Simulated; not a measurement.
# Ca2Re2O8, r2SCAN: a self-consistent calculation at fixed positions

Program: an electronic-structure code (development build), plane waves with its own PAW datasets. The cell is a known structure type with other elements put in, at an estimated volume. It was generated, and needn't be a real material.

## Input

Lengths are in Å, energies in eV and positions fractional. Keys for the starting density, mixing and convergence are left out.

```yaml
crystal:
  lattice:
    - [0.0, 5.180903, 0.0]
    - [5.180903, 0.0, 0.0]
    - [2.590451, 2.590451, -5.619603]
  atoms:
    - { symbol: Ca, position: [0.875, 0.625, 0.75] }
    - { symbol: Ca, position: [0.125, 0.375, 0.25] }
    - { symbol: Re, position: [0.375, 0.125, 0.75] }
    - { symbol: Re, position: [0.625, 0.875, 0.25] }
    - { symbol: O, position: [0.2192, 0.3613, 0.5788] }
    - { symbol: O, position: [0.8613, 0.202, 0.0788] }
    - { symbol: O, position: [0.702, 0.0599, 0.5788] }
    - { symbol: O, position: [0.5599, 0.7192, 0.0788] }
    - { symbol: O, position: [0.7808, 0.6387, 0.4212] }
    - { symbol: O, position: [0.1387, 0.798, 0.9212] }
    - { symbol: O, position: [0.298, 0.9401, 0.4212] }
    - { symbol: O, position: [0.4401, 0.2808, 0.9212] }
kpoints:
  mp_grid: { grid: [4, 4, 3], shift: [0.0, 0.0, 0.0] }
magnetization:
  spin_polarized: false
scf:
  occupations: { method: fermi_dirac, width: 0.0485 }
  lower_state_search: "off"
hamiltonian:
  pseudopotentials: { kind: paw }
  xc: r2scan
basis:
  ecutwfc: 500
```

## Result

- Free energy: -29960.3136 eV per cell, -2496.6928 eV per atom (its zero depends on the PAW datasets)
- Energy extrapolated to zero smearing: -29960.2694 eV per cell
- Valence electrons: 98
- k-points at the start of the run: 26
- Spin: not polarised

Electrons near each atom are the smooth valence density's integral over a sphere (radii in Å: Ca 1.40, Re 1.40, O 0.95). The spheres may overlap, only waves up to 11 Å⁻¹ are summed, and the values aren't ionic charges.

| Atom | Electrons |
|---|---|
| Ca 1 | 8.51 |
| Ca 2 | 8.51 |
| Re 3 | 15.40 |
| Re 4 | 15.40 |
| O 5 | 5.83 |
| O 6 | 5.83 |
| O 7 | 5.83 |
| O 8 | 5.83 |
| O 9 | 5.83 |
| O 10 | 5.83 |
| O 11 | 5.83 |
| O 12 | 5.83 |

Long-wave Fourier components of the smooth valence density, as its integral over the cell times exp(-iG·r), in electrons:

| h k l | d, Å | Re | Im |
|---|---|---|---|
| 0 1 0 | 4.705 | 9.40 | 0.00 |
| 0 1 1 | 4.705 | 9.40 | 0.00 |
| 1 0 0 | 4.705 | -9.40 | 0.00 |
| 1 0 1 | 4.705 | 9.40 | 0.00 |
| 1 1 0 | 3.069 | -28.4 | 0.00 |
| 1 1 2 | 3.069 | 28.4 | 0.00 |
| 1 -1 1 | 3.069 | 28.4 | 0.00 |
| 1 -1 -1 | 3.069 | -28.4 | 0.00 |
| 0 1 2 | 3.036 | -9.82 | 0.00 |
| 1 0 2 | 3.036 | 9.82 | 0.00 |
| 0 1 -1 | 3.036 | -9.82 | 0.00 |
| 1 0 -1 | 3.036 | -9.82 | 0.00 |
| 0 0 2 | 2.810 | -6.68 | 0.00 |
| 0 2 1 | 2.591 | 2.41 | 0.00 |

This state isn't known to be the ground state.
